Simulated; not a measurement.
# Br2Ho, PBE: a self-consistent calculation at fixed positions

Program: an electronic-structure code (development build), plane waves with its own PAW datasets. The cell is a known structure type with other elements put in, then strained and with its atoms displaced. It was generated, and needn't be a real material.

## Input

Lengths are in Å, energies in eV and positions fractional. Keys for the starting density, mixing and convergence are left out.

```yaml
crystal:
  lattice:
    - [0.013685, 3.921966, -0.002565]
    - [4.053164, 0.013685, -0.018785]
    - [2.056863, 1.971026, -5.157285]
  atoms:
    - { symbol: Br, position: [0.342838, 0.31694, 0.330598] }
    - { symbol: Br, position: [0.66521, 0.665261, 0.65134] }
    - { symbol: Ho, position: [0.007935, 0.973091, 0.01274] }
kpoints:
  mp_grid: { grid: [5, 5, 4], shift: [0.0, 0.0, 0.5] }
magnetization:
  spin_polarized: false
scf:
  occupations: { method: fermi_dirac }
  lower_state_search: "off"
hamiltonian:
  pseudopotentials: { kind: paw }
  xc: pbe
basis:
  ecutwfc: 420
```

## Result

- Free energy: -16888.0831 eV per cell, -5629.3610 eV per atom (its zero depends on the PAW datasets)
- Energy extrapolated to zero smearing: -16887.7232 eV per cell
- Valence electrons: 35
- k-points at the start of the run: 50
- Spin: not polarised

Electrons near each atom are the smooth valence density's integral over a sphere (radii in Å: Br 1.40, Ho 1.40). The spheres may overlap, only waves up to 11 Å⁻¹ are summed, and the values aren't ionic charges.

| Atom | Electrons |
|---|---|
| Br 1 | 6.10 |
| Br 2 | 6.09 |
| Ho 3 | 18.83 |

Long-wave Fourier components of the smooth valence density, as its integral over the cell times exp(-iG·r), in electrons:

| h k l | d, Å | Re | Im |
|---|---|---|---|
| 0 0 1 | 5.146 | 11.8 | -1.71 |
| 0 1 1 | 3.783 | 11.4 | 0.90 |
| 0 1 0 | 3.759 | 11.5 | 2.41 |
| 1 0 1 | 3.666 | 11.7 | -2.11 |
| 1 0 0 | 3.663 | 11.1 | -0.65 |
| 1 1 1 | 2.828 | 18.2 | 0.96 |
| 1 -1 0 | 2.809 | 17.8 | -3.25 |
| 0 1 2 | 2.631 | 16.7 | 0.84 |
| 0 1 -1 | 2.607 | 16.2 | 3.05 |
| 1 0 2 | 2.584 | 16.1 | -2.20 |
| 1 0 -1 | 2.581 | 16.3 | 0.03 |
| 0 0 2 | 2.573 | 10.2 | -2.19 |
| 1 1 2 | 2.486 | 9.93 | -0.79 |
| 1 -1 -1 | 2.471 | 10.1 | -1.41 |

This state isn't known to be the ground state.
